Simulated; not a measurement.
# Ag3As, r2SCAN: a self-consistent calculation at fixed positions

Program: an electronic-structure code (development build), plane waves with its own PAW datasets. The cell is a known structure type with other elements put in, at an estimated volume. It was generated, and needn't be a real material.

## Input

Lengths are in Å, energies in eV and positions fractional. Keys for the starting density, mixing and convergence are left out.

```yaml
crystal:
  lattice:
    - [4.370124, 0.0, 0.0]
    - [0.0, 4.370124, 0.0]
    - [0.0, 0.0, 4.370124]
  atoms:
    - { symbol: Ag, position: [0.0, 0.5, 0.5] }
    - { symbol: Ag, position: [0.5, 0.0, 0.5] }
    - { symbol: Ag, position: [0.5, 0.5, 0.0] }
    - { symbol: As, position: [0.0, 0.0, 0.0] }
kpoints:
  mp_grid: { grid: [4, 4, 4], shift: [0.0, 0.0, 0.0] }
magnetization:
  spin_polarized: false
scf:
  occupations: { method: fermi_dirac }
  lower_state_search: "off"
hamiltonian:
  pseudopotentials: { kind: paw }
  xc: r2scan
basis:
  ecutwfc: 500
```

## Result

- Free energy: -27675.5504 eV per cell, -6918.8876 eV per atom (its zero depends on the PAW datasets)
- Energy extrapolated to zero smearing: -27675.5240 eV per cell
- Valence electrons: 72
- k-points at the start of the run: 10
- Spin: not polarised

Electrons near each atom are the smooth valence density's integral over a sphere (radii in Å: Ag 1.40, As 1.40). The spheres may overlap, only waves up to 11 Å⁻¹ are summed, and the values aren't ionic charges.

| Atom | Electrons |
|---|---|
| Ag 1 | 17.90 |
| Ag 2 | 17.90 |
| Ag 3 | 17.90 |
| As 4 | 13.74 |

Long-wave Fourier components of the smooth valence density, as its integral over the cell times exp(-iG·r), in electrons:

| h k l | d, Å | Re | Im |
|---|---|---|---|
| 0 0 1 | 4.370 | -3.29 | 0.00 |
| 0 1 0 | 4.370 | -3.29 | 0.00 |
| 1 0 0 | 4.370 | -3.29 | 0.00 |
| 0 1 1 | 3.090 | -2.70 | 0.00 |
| 0 1 -1 | 3.090 | -2.70 | 0.00 |
| 1 0 1 | 3.090 | -2.70 | 0.00 |
| 1 0 -1 | 3.090 | -2.70 | 0.00 |
| 1 1 0 | 3.090 | -2.70 | 0.00 |
| 1 -1 0 | 3.090 | -2.70 | 0.00 |
| 1 1 1 | 2.523 | 41.6 | 0.00 |
| 1 1 -1 | 2.523 | 41.6 | 0.00 |
| 1 -1 1 | 2.523 | 41.6 | 0.00 |
| 1 -1 -1 | 2.523 | 41.6 | 0.00 |
| 0 0 2 | 2.185 | 36.0 | 0.00 |

This state isn't known to be the ground state.
